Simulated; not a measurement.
# F6MgPt, a composed functional: a self-consistent calculation at fixed positions

Program: an electronic-structure code (development build), plane waves with its own PAW datasets. The cell is a known structure type with other elements put in, at an estimated volume. It was generated, and needn't be a real material.

## Input

Lengths are in Å, energies in eV and positions fractional. Keys for the starting density, mixing and convergence are left out.

```yaml
crystal:
  lattice:
    - [2.481208, 4.297571, 0.0]
    - [-2.481208, 4.297571, 0.0]
    - [0.0, -2.865047, 4.477464]
  atoms:
    - { symbol: F, position: [0.244, 0.624, 0.775] }
    - { symbol: F, position: [0.907, 0.244, 0.775] }
    - { symbol: F, position: [0.624, 0.907, 0.775] }
    - { symbol: F, position: [0.756, 0.376, 0.225] }
    - { symbol: F, position: [0.093, 0.756, 0.225] }
    - { symbol: F, position: [0.376, 0.093, 0.225] }
    - { symbol: Mg, position: [0.5, 0.5, 0.5] }
    - { symbol: Pt, position: [0.0, 0.0, 0.0] }
kpoints:
  mp_grid: { grid: [5, 5, 4], shift: [0.0, 0.0, 0.0] }
magnetization:
  spin_polarized: false
scf:
  occupations: { method: gaussian, width: 0.0289 }
  lower_state_search: "off"
hamiltonian:
  pseudopotentials: { kind: paw }
  xc:
    exchange: { pbe: { weight: 1.0, kappa: 0.605, mu: 0.2234 } }
    correlation: pbe
basis:
  ecutwfc: 420
```

## Result

- Free energy: -19287.3724 eV per cell, -2410.9215 eV per atom (its zero depends on the PAW datasets)
- Energy extrapolated to zero smearing: -19287.3724 eV per cell
- Valence electrons: 70
- k-points at the start of the run: 51
- Spin: not polarised

Electrons near each atom are the smooth valence density's integral over a sphere (radii in Å: F 0.96, Mg 1.40, Pt 1.40). The spheres may overlap, only waves up to 11 Å⁻¹ are summed, and the values aren't ionic charges.

| Atom | Electrons |
|---|---|
| F 1 | 6.81 |
| F 2 | 6.81 |
| F 3 | 6.81 |
| F 4 | 6.81 |
| F 5 | 6.81 |
| F 6 | 6.81 |
| Mg 7 | 9.38 |
| Pt 8 | 18.66 |

Long-wave Fourier components of the smooth valence density, as its integral over the cell times exp(-iG·r), in electrons:

| h k l | d, Å | Re | Im |
|---|---|---|---|
| 0 0 1 | 4.478 | 11.6 | 0.00 |
| 1 0 0 | 4.093 | 7.21 | 0.00 |
| 1 1 -1 | 4.093 | 7.21 | 0.00 |
| 0 1 0 | 4.093 | 7.21 | 0.00 |
| 1 0 -1 | 3.620 | 22.9 | 0.00 |
| 1 1 0 | 3.620 | 22.9 | 0.00 |
| 0 1 -1 | 3.620 | 22.9 | 0.00 |
| 1 0 1 | 2.646 | 13.7 | 0.00 |
| 1 1 -2 | 2.646 | 13.7 | 0.00 |
| 0 1 1 | 2.646 | 13.7 | 0.00 |
| 2 1 -1 | 2.481 | 1.20 | 0.00 |
| 1 -1 0 | 2.481 | 1.20 | 0.00 |
| 1 2 -1 | 2.481 | 1.20 | 0.00 |
| 0 1 -2 | 2.278 | 0.92 | 0.00 |

This state isn't known to be the ground state.
